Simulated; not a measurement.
# Be2Se2, PBE: a self-consistent calculation at fixed positions

Program: an electronic-structure code (development build), plane waves with its own PAW datasets. The cell is strained, with displaced atoms. It was generated, and needn't be a real material.

## Input

Lengths are in Å, energies in eV and positions fractional. Keys for the starting density, mixing and convergence are left out.

```yaml
crystal:
  lattice:
    - [-2.540305, 5.285625, 2.411084]
    - [2.731969, 0.017672, 2.567405]
    - [2.645272, 2.643112, 0.104369]
  atoms:
    - { symbol: Be, position: [0.998198, 0.017249, 0.998813] }
    - { symbol: Be, position: [0.456484, 0.488015, 0.028921] }
    - { symbol: Se, position: [0.072556, 0.370449, 0.21794] }
    - { symbol: Se, position: [0.601751, 0.782962, 0.436449] }
kpoints:
  mp_grid: { grid: [3, 6, 6], shift: [0.0, 0.5, 0.0] }
magnetization:
  spin_polarized: false
scf:
  occupations: { method: fermi_dirac }
  lower_state_search: "off"
hamiltonian:
  pseudopotentials: { kind: paw }
  xc: pbe
basis:
  ecutwfc: 420
```

## Result

- Free energy: -11124.3944 eV per cell, -2781.0986 eV per atom (its zero depends on the PAW datasets)
- Energy extrapolated to zero smearing: -11124.3944 eV per cell
- Valence electrons: 36
- k-points at the start of the run: 54
- Spin: not polarised

Electrons near each atom are the smooth valence density's integral over a sphere (radii in Å: Be 1.31, Se 1.40). The spheres may overlap, only waves up to 11 Å⁻¹ are summed, and the values aren't ionic charges.

| Atom | Electrons |
|---|---|
| Be 1 | 2.22 |
| Be 2 | 2.73 |
| Se 3 | 15.32 |
| Se 4 | 15.37 |

Long-wave Fourier components of the smooth valence density, as its integral over the cell times exp(-iG·r), in electrons:

| h k l | d, Å | Re | Im |
|---|---|---|---|
| 1 0 0 | 5.829 | 1.33 | 1.92 |
| 0 1 1 | 3.232 | -7.57 | -5.25 |
| 1 0 1 | 3.134 | 8.11 | -13.7 |
| 1 1 1 | 3.066 | 0.04 | 19.5 |
| 0 1 0 | 3.063 | -5.34 | 2.73 |
| 1 -1 0 | 3.038 | 2.47 | 20.8 |
| 2 0 0 | 2.914 | 10.6 | -18.5 |
| 0 0 1 | 2.900 | -6.76 | -14.6 |
| 2 0 1 | 2.638 | -12.2 | 0.35 |
| 1 -1 -1 | 2.635 | -16.6 | -7.58 |
| 1 1 0 | 2.471 | -15.4 | -9.57 |
| 2 -1 0 | 2.433 | -6.69 | 4.69 |
| 2 1 1 | 2.384 | -9.05 | 4.74 |
| 1 0 -1 | 2.266 | 9.91 | -0.51 |

This state isn't known to be the ground state.
